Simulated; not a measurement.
# Se2PrRb, a composed functional: a self-consistent calculation at fixed positions

Program: an electronic-structure code (development build), plane waves with its own PAW datasets. The cell is a slab in vacuum. It was generated, and needn't be a real material.

## Input

Lengths are in Å, energies in eV and positions fractional. Keys for the starting density, mixing and convergence are left out.

```yaml
crystal:
  lattice:
    - [4.363578, 0.0, 0.0]
    - [-2.211905, -3.783359, 0.0]
    - [0.0, 0.0, 20.736967]
  atoms:
    - { symbol: Se, position: [0.813682, 0.213933, 0.027734] }
    - { symbol: Se, position: [0.442973, 0.590784, 0.27773] }
    - { symbol: Pr, position: [0.786087, 0.23547, 0.359498] }
    - { symbol: Rb, position: [0.122207, 0.875043, 0.1498] }
kpoints:
  mp_grid: { grid: [5, 5, 1], shift: [0.5, 0.0, 0.0] }
magnetization:
  spin_polarized: false
scf:
  occupations: { method: gaussian, width: 0.0886 }
  lower_state_search: standard
hamiltonian:
  pseudopotentials: { kind: paw }
  xc: { exchange: r2scan, correlation: pbe }
basis:
  ecutwfc: 500
```

## Result

- Free energy: -21180.8053 eV per cell, -5295.2013 eV per atom (its zero depends on the PAW datasets)
- Energy extrapolated to zero smearing: -21180.7749 eV per cell
- Valence electrons: 54
- k-points at the start of the run: 13
- Spin: not polarised

Electrons near each atom are the smooth valence density's integral over a sphere (radii in Å: Se 1.40, Pr 1.40, Rb 1.40). The spheres may overlap, only waves up to 11 Å⁻¹ are summed, and the values aren't ionic charges.

| Atom | Electrons |
|---|---|
| Se 1 | 14.63 |
| Se 2 | 15.08 |
| Pr 3 | 10.31 |
| Rb 4 | 7.47 |

Long-wave Fourier components of the smooth valence density, as the integral over the cell of the density times exp(-iG·r), in electrons:

| h k l | d, Å | Re | Im |
|---|---|---|---|
| 0 0 1 | 20.737 | 10.1 | -35.2 |
| 0 0 2 | 10.368 | -4.82 | 3.86 |
| 0 0 3 | 6.912 | 22.7 | -1.82 |
| 0 0 4 | 5.184 | 7.34 | -17.7 |
| 0 0 5 | 4.147 | 0.45 | -4.77 |
| 1 -1 0 | 3.793 | -9.33 | 14.1 |
| 0 1 0 | 3.783 | -3.19 | -8.69 |
| 1 0 0 | 3.767 | -1.31 | 10.3 |
| 1 -1 1 | 3.731 | 1.70 | 0.55 |
| 1 -1 -1 | 3.731 | -15.3 | 1.33 |
| 0 1 1 | 3.722 | 8.28 | -0.12 |
| 0 1 -1 | 3.722 | 4.21 | -12.5 |
| 1 0 1 | 3.706 | 7.96 | 11.7 |
| 1 0 -1 | 3.706 | 7.80 | -0.78 |

This state isn't known to be the ground state. Spin polarisation was switched off, and a magnetic state may lie much lower.
